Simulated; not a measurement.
# Cd, PBE: a self-consistent calculation at fixed positions

Program: an electronic-structure code (development build), plane waves with its own PAW datasets. The system is an isolated atom, molecule or cluster in a periodic box.

## Input

Lengths are in Å, energies in eV and positions fractional. Keys for the starting density, mixing and convergence are left out.

```yaml
crystal:
  lattice:
    - [11.247784, 0.0, 0.0]
    - [0.0, 11.479994, 0.0]
    - [0.0, 0.0, 10.020954]
  atoms:
    - { symbol: Cd, position: [0.267871, 0.326464, 0.173681] }
kpoints:
  mp_grid: { grid: [1, 1, 1], shift: [0.0, 0.0, 0.0] }
magnetization:
  spin_polarized: false
scf:
  occupations: { method: fermi_dirac, width: 0.0376 }
  lower_state_search: "off"
hamiltonian:
  pseudopotentials: { kind: paw }
  xc: pbe
basis:
  ecutwfc: 420
```

## Result

- Free energy: -8253.7087 eV per cell, -8253.7087 eV per atom (its zero depends on the PAW datasets)
- Energy extrapolated to zero smearing: -8253.7087 eV per cell
- Valence electrons: 20
- k-points at the start of the run: 1
- Spin: not polarised

Electrons near each atom are the smooth valence density's integral over a sphere (radii in Å: Cd 1.40). The spheres may overlap, only waves up to 11 Å⁻¹ are summed, and the values aren't ionic charges.

| Atom | Electrons |
|---|---|
| Cd 1 | 18.60 |

Long-wave Fourier components of the smooth valence density, as its integral over the cell times exp(-iG·r), in electrons:

| h k l | d, Å | Re | Im |
|---|---|---|---|
| 0 1 0 | 11.480 | -8.95 | -17.2 |
| 1 0 0 | 11.248 | -2.17 | -19.2 |
| 0 0 1 | 10.021 | 8.84 | -17.0 |
| 1 1 0 | 8.034 | -15.5 | 10.5 |
| 1 -1 0 | 8.034 | 17.5 | 6.74 |
| 0 1 1 | 7.549 | -18.6 | 0.02 |
| 0 1 -1 | 7.549 | 10.7 | -15.2 |
| 1 0 1 | 7.482 | -17.3 | -6.67 |
| 1 0 -1 | 7.482 | 15.4 | -10.3 |
| 1 1 1 | 6.268 | 2.03 | 17.9 |
| 1 1 -1 | 6.268 | -15.8 | -8.61 |
| 1 -1 1 | 6.268 | 13.5 | -11.9 |
| 1 -1 -1 | 6.268 | 2.00 | 17.9 |
| 0 2 0 | 5.740 | -10.1 | 14.5 |

This state isn't known to be the ground state.
